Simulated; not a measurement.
# Cu2Ti4S8, PBE: a self-consistent calculation at fixed positions

Program: an electronic-structure code (development build), plane waves with its own PAW datasets. The cell is a slab in vacuum. It was generated, and needn't be a real material.

## Input

Lengths are in Å, energies in eV and positions fractional. Keys for the starting density, mixing and convergence are left out.

```yaml
crystal:
  lattice:
    - [7.560703, 0.0, 0.0]
    - [4.09085, -6.191134, 0.0]
    - [0.0, 0.0, 20.94714307]
  atoms:
    - { symbol: Cu, position: [0.302035, 0.283323, 0.50395085] }
    - { symbol: Cu, position: [0.982366, 0.942613, 0.43901214] }
    - { symbol: Ti, position: [0.841521, 0.779797, 0.60570888] }
    - { symbol: Ti, position: [0.650242, 0.62552, 0.46891616] }
    - { symbol: Ti, position: [0.327499, 0.766907, 0.60313878] }
    - { symbol: Ti, position: [0.824159, 0.266801, 0.60748555] }
    - { symbol: S, position: [0.505395, 0.442482, 0.54713108] }
    - { symbol: S, position: [0.976207, 0.943954, 0.54412892] }
    - { symbol: S, position: [0.975511, 0.441494, 0.53596512] }
    - { symbol: S, position: [0.778696, 0.317685, 0.39759032] }
    - { symbol: S, position: [0.307777, 0.292469, 0.39251445] }
    - { symbol: S, position: [0.765329, 0.797279, 0.40499405] }
    - { symbol: S, position: [0.489316, 0.959174, 0.54329023] }
    - { symbol: S, position: [0.328763, 0.791412, 0.40424431] }
kpoints:
  mp_grid: { grid: [3, 3, 1], shift: [0.5, 0.0, 0.0] }
magnetization:
  spin_polarized: false
scf:
  occupations: { method: fermi_dirac }
hamiltonian:
  pseudopotentials: { kind: paw }
  xc: pbe
basis:
  ecutwfc: 420
efield:
  axis: 3
  dipole_correction: true
```

## Result

- Free energy: -30465.6563 eV per cell, -2176.1183 eV per atom (its zero depends on the PAW datasets)
- Energy extrapolated to zero smearing: -30465.2684 eV per cell
- Valence electrons: 134
- k-points at the start of the run: 5
- Spin: not polarised

Electrons near each atom are the smooth valence density's integral over a sphere (radii in Å: Cu 1.40, Ti 1.40, S 1.32). The spheres may overlap, only waves up to 11 Å⁻¹ are summed, and the values aren't ionic charges.

| Atom | Electrons |
|---|---|
| Cu 1 | 18.74 |
| Cu 2 | 18.47 |
| Ti 3 | 10.62 |
| Ti 4 | 10.94 |
| Ti 5 | 10.65 |
| Ti 6 | 10.70 |
| S 7 | 5.39 |
| S 8 | 5.49 |
| S 9 | 5.40 |
| S 10 | 5.05 |
| S 11 | 4.88 |
| S 12 | 5.10 |
| S 13 | 5.37 |
| S 14 | 5.08 |

Long-wave Fourier components of the smooth valence density, as its integral over the cell times exp(-iG·r), in electrons:

| h k l | d, Å | Re | Im |
|---|---|---|---|
| 0 0 1 | 20.947 | -118 | 5.11 |
| 0 0 2 | 10.474 | 76.7 | -6.74 |
| 0 0 3 | 6.982 | -29.2 | 3.69 |
| 1 1 0 | 6.596 | 7.93 | 0.98 |
| 1 0 0 | 6.308 | 8.31 | 4.60 |
| 1 1 1 | 6.291 | -2.31 | -0.63 |
| 1 1 -1 | 6.291 | -7.26 | -2.80 |
| 0 1 0 | 6.191 | 7.02 | 6.11 |
| 1 0 1 | 6.040 | -9.37 | -2.88 |
| 1 0 -1 | 6.040 | -3.74 | -1.29 |
| 0 1 1 | 5.937 | -7.83 | -6.69 |
| 0 1 -1 | 5.937 | -3.70 | -0.76 |
| 1 1 2 | 5.581 | -7.08 | 3.64 |
| 1 1 -2 | 5.581 | 0.39 | 3.30 |

This state isn't known to be the ground state.
